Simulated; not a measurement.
# LuSi2Ru2, PBE: a self-consistent calculation at fixed positions

Program: an electronic-structure code (development build), plane waves with its own PAW datasets. The cell is strained, with displaced atoms. It was generated, and needn't be a real material.

## Input

Lengths are in Å, energies in eV and positions fractional. Keys for the starting density, mixing and convergence are left out.

```yaml
crystal:
  lattice:
    - [-0.159056, 4.225765, -0.05665]
    - [4.363541, -0.159056, -0.011233]
    - [2.11503, 2.097849, -4.805798]
  atoms:
    - { symbol: Lu, position: [0.014413, 0.009878, 0.020382] }
    - { symbol: Si, position: [0.385787, 0.358819, 0.239785] }
    - { symbol: Si, position: [0.662586, 0.630713, 0.74926] }
    - { symbol: Ru, position: [0.727194, 0.243369, 0.504781] }
    - { symbol: Ru, position: [0.243757, 0.758463, 0.49813] }
kpoints:
  mp_grid: { grid: [5, 5, 4], shift: [0.0, 0.5, 0.0] }
magnetization:
  spin_polarized: false
scf:
  occupations: { method: fermi_dirac }
  lower_state_search: "off"
hamiltonian:
  pseudopotentials: { kind: paw }
  xc: pbe
basis:
  ecutwfc: 420
```

## Result

- Free energy: -27764.8136 eV per cell, -5552.9627 eV per atom (its zero depends on the PAW datasets)
- Energy extrapolated to zero smearing: -27764.7589 eV per cell
- Valence electrons: 65
- k-points at the start of the run: 51
- Spin: not polarised

Electrons near each atom are the smooth valence density's integral over a sphere (radii in Å: Lu 1.40, Si 1.40, Ru 1.40). The spheres may overlap, only waves up to 11 Å⁻¹ are summed, and the values aren't ionic charges.

| Atom | Electrons |
|---|---|
| Lu 1 | 22.75 |
| Si 2 | 3.78 |
| Si 3 | 3.87 |
| Ru 4 | 15.25 |
| Ru 5 | 15.32 |

Long-wave Fourier components of the smooth valence density, as its integral over the cell times exp(-iG·r), in electrons:

| h k l | d, Å | Re | Im |
|---|---|---|---|
| 0 0 1 | 4.771 | -5.06 | -2.45 |
| 0 1 1 | 3.971 | 15.6 | -3.93 |
| 0 1 0 | 3.951 | 18.2 | -1.31 |
| 1 0 1 | 3.896 | 16.8 | -3.84 |
| 1 0 0 | 3.818 | 15.7 | -1.52 |
| 1 -1 0 | 3.148 | -0.09 | -2.99 |
| 1 1 1 | 2.923 | -0.59 | -6.33 |
| 1 -1 1 | 2.646 | 32.6 | -0.93 |
| 1 -1 -1 | 2.609 | 32.3 | 3.37 |
| 0 1 2 | 2.577 | 15.6 | -4.78 |
| 1 0 2 | 2.573 | 15.1 | -5.37 |
| 0 1 -1 | 2.560 | 15.2 | 1.02 |
| 1 1 2 | 2.518 | 30.2 | -4.97 |
| 1 0 -1 | 2.506 | 17.1 | 0.52 |

This state isn't known to be the ground state.
